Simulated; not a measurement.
# Br6Cs2Y2, PBE: a self-consistent calculation at fixed positions

Program: an electronic-structure code (development build), plane waves with its own PAW datasets. The cell is a known structure type with other elements put in, at an estimated volume. It was generated, and needn't be a real material.

## Input

Lengths are in Å, energies in eV and positions fractional. Keys for the starting density, mixing and convergence are left out.

```yaml
crystal:
  lattice:
    - [3.850809, 6.669792, 0.0]
    - [-3.850809, 6.669792, 0.0]
    - [0.0, 0.0, 6.417837]
  atoms:
    - { symbol: Br, position: [0.159, 0.159, 0.25] }
    - { symbol: Br, position: [0.841, 0.318, 0.75] }
    - { symbol: Br, position: [0.682, 0.159, 0.25] }
    - { symbol: Br, position: [0.841, 0.841, 0.75] }
    - { symbol: Br, position: [0.159, 0.682, 0.25] }
    - { symbol: Br, position: [0.318, 0.841, 0.75] }
    - { symbol: Cs, position: [0.3333, 0.3334, 0.75] }
    - { symbol: Cs, position: [0.6666, 0.6667, 0.25] }
    - { symbol: "Y", position: [0.0, 0.0, 0.0] }
    - { symbol: "Y", position: [0.0, 0.0, 0.5] }
kpoints:
  mp_grid: { grid: [3, 3, 3], shift: [0.0, 0.0, 0.5] }
magnetization:
  spin_polarized: false
scf:
  occupations: { method: fermi_dirac, width: 0.0728 }
  lower_state_search: "off"
hamiltonian:
  pseudopotentials: { kind: paw }
  xc: pbe
basis:
  ecutwfc: 420
```

## Result

- Free energy: -35753.4789 eV per cell, -3575.3479 eV per atom (its zero depends on the PAW datasets)
- Energy extrapolated to zero smearing: -35753.4421 eV per cell
- Valence electrons: 82
- k-points at the start of the run: 8
- Spin: not polarised

Electrons near each atom are the smooth valence density's integral over a sphere (radii in Å: Br 1.40, Cs 1.40, Y 1.40). The spheres may overlap, only waves up to 11 Å⁻¹ are summed, and the values aren't ionic charges.

| Atom | Electrons |
|---|---|
| Br 1 | 6.23 |
| Br 2 | 6.23 |
| Br 3 | 6.23 |
| Br 4 | 6.23 |
| Br 5 | 6.23 |
| Br 6 | 6.23 |
| Cs 7 | 6.68 |
| Cs 8 | 6.68 |
| Y 9 | 9.28 |
| Y 10 | 9.28 |

Long-wave Fourier components of the smooth valence density, as its integral over the cell times exp(-iG·r), in electrons:

| h k l | d, Å | Re | Im |
|---|---|---|---|
| 1 0 0 | 6.670 | 19.3 | 0.00 |
| 0 1 0 | 6.670 | 19.3 | 0.00 |
| 1 1 0 | 6.670 | 19.3 | 0.00 |
| 0 1 1 | 4.625 | 1.78 | 0.00 |
| 0 1 -1 | 4.625 | -1.78 | 0.00 |
| 1 0 1 | 4.625 | 1.78 | 0.00 |
| 1 0 -1 | 4.625 | -1.78 | 0.00 |
| 1 1 1 | 4.625 | -1.78 | 0.00 |
| 1 1 -1 | 4.625 | 1.78 | 0.00 |
| 1 -1 0 | 3.851 | 14.4 | 0.01 |
| 2 1 0 | 3.851 | 14.4 | 0.00 |
| 1 2 0 | 3.851 | 14.4 | 0.00 |
| 2 0 0 | 3.335 | -1.79 | 0.00 |
| 0 2 0 | 3.335 | -1.79 | 0.00 |

This state isn't known to be the ground state.
